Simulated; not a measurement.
# N2F6H6Ge2, r2SCAN: a self-consistent calculation at fixed positions

Program: an electronic-structure code (development build), plane waves with its own PAW datasets. The cell is a known structure type with other elements put in, then strained and with its atoms displaced. It was generated, and needn't be a real material.

## Input

Lengths are in Å, energies in eV and positions fractional. Keys for the starting density, mixing and convergence are left out.

```yaml
crystal:
  lattice:
    - [-5.328134, 0.068955, 0.051779]
    - [0.068955, -5.277437, -0.080936]
    - [-0.081379, 2.71203, 5.14207]
  atoms:
    - { symbol: "N", position: [0.768875, 0.339016, 0.182592] }
    - { symbol: "N", position: [0.230831, 0.838475, 0.180929] }
    - { symbol: F, position: [0.722761, 0.952828, 0.413436] }
    - { symbol: F, position: [0.275952, 0.458925, 0.414905] }
    - { symbol: F, position: [0.499458, 0.406209, 0.815728] }
    - { symbol: F, position: [0.50031, 0.909743, 0.817418] }
    - { symbol: H, position: [0.716039, 0.547146, 0.270515] }
    - { symbol: H, position: [0.284653, 0.726933, 0.274472] }
    - { symbol: H, position: [0.282604, 0.043932, 0.26781] }
    - { symbol: H, position: [0.7169, 0.220704, 0.270815] }
    - { symbol: Ge, position: [0.74839, 0.154347, 0.806853] }
    - { symbol: Ge, position: [0.253295, 0.654847, 0.805711] }
    - { symbol: H, position: [0.936382, 0.364897, 0.231826] }
    - { symbol: H, position: [0.06257, 0.870357, 0.233394] }
    - { symbol: F, position: [0.001597, 0.389633, 0.771403] }
    - { symbol: F, position: [0.999516, 0.888492, 0.775171] }
kpoints:
  mp_grid: { grid: [4, 4, 4], shift: [0.5, 0.0, 0.5] }
magnetization:
  spin_polarized: false
scf:
  occupations: { method: fermi_dirac }
  lower_state_search: "off"
hamiltonian:
  pseudopotentials: { kind: paw }
  xc: r2scan
basis:
  ecutwfc: 500
```

## Result

- Free energy: -14331.2643 eV per cell, -895.7040 eV per atom (its zero depends on the PAW datasets)
- Energy extrapolated to zero smearing: -14331.2496 eV per cell
- Valence electrons: 86
- k-points at the start of the run: 32
- Spin: not polarised

Electrons near each atom are the smooth valence density's integral over a sphere (radii in Å: N 1.02, F 0.96, H 0.66, Ge 1.40). The spheres may overlap, only waves up to 11 Å⁻¹ are summed, and the values aren't ionic charges.

| Atom | Electrons |
|---|---|
| N 1 | 5.72 |
| N 2 | 5.72 |
| F 3 | 6.73 |
| F 4 | 6.73 |
| F 5 | 6.81 |
| F 6 | 6.85 |
| H 7 | 0.96 |
| H 8 | 0.92 |
| H 9 | 1.01 |
| H 10 | 0.95 |
| Ge 11 | 14.16 |
| Ge 12 | 14.20 |
| H 13 | 1.15 |
| H 14 | 1.15 |
| F 15 | 6.82 |
| F 16 | 6.80 |

Long-wave Fourier components of the smooth valence density, as its integral over the cell times exp(-iG·r), in electrons:

| h k l | d, Å | Re | Im |
|---|---|---|---|
| 1 0 0 | 5.326 | -0.71 | -0.04 |
| 0 0 1 | 5.099 | 7.45 | 27.4 |
| 0 1 -1 | 4.742 | 0.16 | -0.13 |
| 0 1 0 | 4.630 | 0.05 | 0.18 |
| 1 0 1 | 3.717 | -0.77 | 0.23 |
| 1 0 -1 | 3.650 | -1.04 | -0.10 |
| 1 -1 1 | 3.599 | -21.5 | -17.9 |
| 1 -1 0 | 3.519 | -21.5 | 17.6 |
| 1 1 -1 | 3.487 | 21.5 | -17.4 |
| 1 1 0 | 3.470 | 21.3 | 17.5 |
| 0 1 -2 | 2.896 | 0.26 | -0.16 |
| 0 1 1 | 2.820 | 0.45 | -0.15 |
| 2 0 0 | 2.663 | -14.4 | 0.06 |
| 0 2 -1 | 2.637 | -14.3 | -0.24 |

This state isn't known to be the ground state.
